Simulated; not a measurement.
# TaCuN2, PBE with spin-orbit coupling: a self-consistent calculation at fixed positions

Program: an electronic-structure code (development build), plane waves with its own PAW datasets. The cell is strained, with displaced atoms. It was generated, and needn't be a real material.

## Input

Lengths are in Å, energies in eV and positions fractional. Keys for the starting density, mixing and convergence are left out.

```yaml
crystal:
  lattice:
    - [3.056219, -0.027791, -0.001517]
    - [-1.552177, 2.678081, -0.000191]
    - [0.013234, -1.778151, 5.712867]
  atoms:
    - { symbol: Ta, position: [0.536293, 0.032058, 0.513558] }
    - { symbol: Cu, position: [0.99926, 0.007408, 0.985054], spin: 1, spin_axis: [0.00221, -0.29719, 0.95482] }
    - { symbol: "N", position: [0.075144, 0.158955, 0.334107] }
    - { symbol: "N", position: [0.870553, 0.74985, 0.660377] }
kpoints:
  mp_grid: { grid: [7, 7, 3], shift: [0.5, 0.5, 0.0] }
magnetization:
  noncollinear: true
  spin_orbit: true
scf:
  occupations: { method: fermi_dirac, width: 0.0968 }
hamiltonian:
  pseudopotentials: { kind: paw_fr }
  xc: pbe
basis:
  ecutwfc: 420
```

## Result

- Free energy: -17349.2812 eV per cell, -4337.3203 eV per atom (its zero depends on the PAW datasets)
- Energy extrapolated to zero smearing: -17349.2812 eV per cell
- Valence electrons: 42
- k-points at the start of the run: 147
- Spin: spinor wavefunctions, with every site's spin moment under 0.01 μB

Electrons near each atom are the smooth valence density's integral over a sphere (radii in Å: Ta 1.40, Cu 1.40, N 1.02). The spheres may overlap, only waves up to 11 Å⁻¹ are summed, and the values aren't ionic charges.

| Atom | Electrons |
|---|---|
| Ta 1 | 12.44 |
| Cu 2 | 18.75 |
| N 3 | 5.18 |
| N 4 | 5.39 |

Long-wave Fourier components of the smooth valence density, as its integral over the cell times exp(-iG·r), in electrons:

| h k l | d, Å | Re | Im |
|---|---|---|---|
| 0 0 1 | 5.712 | 2.27 | 2.40 |
| 0 0 2 | 2.856 | 17.0 | 1.50 |
| 1 -1 0 | 2.640 | 13.0 | 0.24 |
| 0 1 -1 | 2.632 | 12.0 | -0.12 |
| 1 0 0 | 2.599 | 13.1 | 2.19 |
| 1 -1 1 | 2.550 | 19.1 | 1.31 |
| 0 1 0 | 2.543 | 20.1 | -1.18 |
| 1 0 -1 | 2.515 | 18.9 | -1.88 |
| 1 -1 -1 | 2.268 | 12.1 | 0.33 |
| 0 1 -2 | 2.263 | 11.6 | -4.36 |
| 1 0 1 | 2.240 | 11.8 | -1.01 |
| 1 -1 2 | 2.107 | 3.48 | 3.93 |
| 0 1 1 | 2.103 | 3.80 | 0.30 |
| 1 0 -2 | 2.088 | 3.69 | -2.53 |

This state isn't known to be the ground state.
